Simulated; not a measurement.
# V2O4H2Sr2Ir4, a composed functional: a self-consistent calculation at fixed positions

Program: an electronic-structure code (development build), plane waves with its own PAW datasets. The cell is a stack of two films. It was generated, and needn't be a real material.

## Input

Lengths are in Å, energies in eV and positions fractional. Keys for the starting density, mixing and convergence are left out.

```yaml
crystal:
  lattice:
    - [5.861508, 0.072646, 0.052627]
    - [2.306949, 4.996111, 0.066336]
    - [0.070622, 0.071001, 7.712815]
  atoms:
    - { symbol: V, position: [0.254129, 0.283995, 0.239337] }
    - { symbol: V, position: [0.843184, 0.933514, 0.103877] }
    - { symbol: O, position: [0.660692, 0.625081, 0.100913] }
    - { symbol: O, position: [0.154536, 0.662684, 0.116364] }
    - { symbol: O, position: [0.999742, 0.213333, 0.043755] }
    - { symbol: O, position: [0.479789, 0.223142, 0.051274] }
    - { symbol: H, position: [0.858367, 0.388095, 0.070516] }
    - { symbol: H, position: [0.247811, 0.830846, 0.256175] }
    - { symbol: Sr, position: [0.157833, 0.655656, 0.66152] }
    - { symbol: Sr, position: [0.467687, 0.011496, 0.822599] }
    - { symbol: Ir, position: [0.649734, 0.166539, 0.456094] }
    - { symbol: Ir, position: [0.64827, 0.665672, 0.463017] }
    - { symbol: Ir, position: [0.156489, 0.157271, 0.465253] }
    - { symbol: Ir, position: [0.831394, 0.31843, 0.7489] }
kpoints:
  mp_grid: { grid: [4, 4, 3], shift: [0.5, 0.0, 0.0] }
magnetization:
  spin_polarized: false
scf:
  occupations: { method: fermi_dirac }
  lower_state_search: "off"
hamiltonian:
  pseudopotentials: { kind: paw }
  xc: { exchange: { pbe: 0.28, rpbe: 0.72 }, correlation: pbe }
basis:
  ecutwfc: 420
```

## Result

- Free energy: -63011.0913 eV per cell, -4500.7922 eV per atom (its zero depends on the PAW datasets)
- Energy extrapolated to zero smearing: -63010.9019 eV per cell
- Valence electrons: 140
- k-points at the start of the run: 24
- Spin: not polarised

Electrons near each atom are the smooth valence density's integral over a sphere (radii in Å: V 1.40, O 0.95, H 0.66, Sr 1.40, Ir 1.40). The spheres may overlap, only waves up to 11 Å⁻¹ are summed, and the values aren't ionic charges.

| Atom | Electrons |
|---|---|
| V 1 | 13.02 |
| V 2 | 12.35 |
| O 3 | 5.47 |
| O 4 | 5.61 |
| O 5 | 5.79 |
| O 6 | 5.70 |
| H 7 | 1.12 |
| H 8 | 0.45 |
| Sr 9 | 8.07 |
| Sr 10 | 8.23 |
| Ir 11 | 15.74 |
| Ir 12 | 15.61 |
| Ir 13 | 16.18 |
| Ir 14 | 15.70 |

Long-wave Fourier components of the smooth valence density, as its integral over the cell times exp(-iG·r), in electrons:

| h k l | d, Å | Re | Im |
|---|---|---|---|
| 0 0 1 | 7.711 | -15.3 | -11.7 |
| 1 0 0 | 5.291 | 1.01 | 13.3 |
| 0 1 0 | 4.966 | 7.72 | -26.9 |
| 1 1 0 | 4.794 | -8.53 | -6.88 |
| 1 0 1 | 4.380 | -0.77 | 1.47 |
| 1 0 -1 | 4.345 | 16.6 | -3.69 |
| 0 1 1 | 4.210 | 1.64 | 1.62 |
| 0 1 -1 | 4.141 | 1.46 | 10.5 |
| 1 1 1 | 4.118 | 13.6 | 26.7 |
| 1 1 -1 | 4.026 | -10.2 | 2.73 |
| 0 0 2 | 3.856 | 17.0 | -10.6 |
| 1 0 2 | 3.129 | -8.88 | -2.95 |
| 1 0 -2 | 3.103 | -6.17 | 25.4 |
| 0 1 2 | 3.073 | 22.5 | 9.59 |

This state isn't known to be the ground state.
